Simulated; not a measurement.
# Bi4Co2O8, PBE +U: a self-consistent calculation at fixed positions

Program: an electronic-structure code (development build), plane waves with its own PAW datasets. The cell is a slab in vacuum. It was generated, and needn't be a real material.

## Input

Lengths are in Å, energies in eV and positions fractional. Keys for the starting density, mixing and convergence are left out.

```yaml
crystal:
  lattice:
    - [6.708359, 0.0, 0.0]
    - [-1.10447, 6.247354, 0.0]
    - [0.0, 0.0, 21.18250565]
  atoms:
    - { symbol: Bi, position: [0.110236, 0.273734, 0.5475101] }
    - { symbol: Bi, position: [0.693076, 0.681662, 0.51597351] }
    - { symbol: Bi, position: [0.173414, 0.473633, 0.40127453] }
    - { symbol: Bi, position: [0.56918, 0.082027, 0.4380995] }
    - { symbol: Co, position: [0.198106, 0.813343, 0.51510656], spin: 3.0 }
    - { symbol: Co, position: [0.034306, 0.979232, 0.40325836], spin: -3.0 }
    - { symbol: O, position: [0.332732, 0.108112, 0.53187738] }
    - { symbol: O, position: [0.964715, 0.87648, 0.5590405] }
    - { symbol: O, position: [0.043088, 0.557196, 0.48659598] }
    - { symbol: O, position: [0.418065, 0.783209, 0.46264333] }
    - { symbol: O, position: [0.733515, 0.835219, 0.41933194] }
    - { symbol: O, position: [0.967366, 0.220156, 0.44714619] }
    - { symbol: O, position: [0.642139, 0.816295, 0.59872547] }
    - { symbol: O, position: [0.421371, 0.427315, 0.57117776] }
kpoints:
  mp_grid: { grid: [3, 3, 1], shift: [0.5, 0.0, 0.0] }
magnetization:
  spin_polarized: true
scf:
  occupations: { method: fermi_dirac }
hamiltonian:
  pseudopotentials: { kind: paw }
  xc: pbe
  hubbard:
    sites: [{ species: Co, l: d, u_eff: 1.98 }]
    projectors: all-electron-ortho-atomic
efield:
  axis: 3
  dipole_correction: true
  amplitude: -0.018
basis:
  ecutwfc: 420
```

## Result

- Free energy: -64359.5082 eV per cell, -4597.1077 eV per atom (its zero depends on the PAW datasets)
- Energy extrapolated to zero smearing: -64359.4278 eV per cell
- Valence electrons: 142
- k-points at the start of the run: 5
- Spin: collinear
- Total spin moment of the cell: about 0.5 μB

Electrons near each atom are the smooth valence density's integral over a sphere (radii in Å: Bi 1.40, Co 1.39, O 0.95). The spheres may overlap, only waves up to 11 Å⁻¹ are summed, and the values aren't ionic charges. The spin moments are the program's own, from other spheres that don't overlap.

| Atom | Electrons | Spin moment, μB |
|---|---|---|
| Bi 1 | 12.88 | 0.00 |
| Bi 2 | 12.91 | 0.00 |
| Bi 3 | 12.83 | 0.00 |
| Bi 4 | 12.83 | 0.00 |
| Co 5 | 17.16 | 1.67 |
| Co 6 | 16.21 | -2.19 |
| O 7 | 5.63 | 0.05 |
| O 8 | 5.55 | 0.12 |
| O 9 | 5.69 | 0.03 |
| O 10 | 5.71 | 0.01 |
| O 11 | 5.64 | -0.09 |
| O 12 | 5.66 | -0.09 |
| O 13 | 5.41 | 0.61 |
| O 14 | 5.42 | 0.40 |

Long-wave Fourier components of the smooth valence density, as its integral over the cell times exp(-iG·r), in electrons:

| h k l | d, Å | Re | Im |
|---|---|---|---|
| 0 0 1 | 21.183 | -129 | -13.5 |
| 0 0 2 | 10.591 | 95.8 | 20.5 |
| 0 0 3 | 7.061 | -53.1 | -17.6 |
| 1 0 0 | 6.606 | 19.5 | -19.7 |
| 1 0 1 | 6.306 | -19.1 | 9.51 |
| 1 0 -1 | 6.306 | -14.4 | 26.8 |
| 0 1 0 | 6.247 | 18.4 | 17.3 |
| 0 1 1 | 5.992 | -18.3 | -22.9 |
| 0 1 -1 | 5.992 | -14.6 | -10.4 |
| 1 0 2 | 5.605 | 11.7 | -1.75 |
| 1 0 -2 | 5.605 | 7.84 | -27.0 |
| 0 1 2 | 5.381 | 13.8 | 26.3 |
| 0 1 -2 | 5.381 | 8.00 | 4.00 |
| 0 0 4 | 5.296 | 14.4 | 6.29 |

A later search on this cell and these settings reached a state 2.8 meV per atom lower, so the state above isn't the ground state.
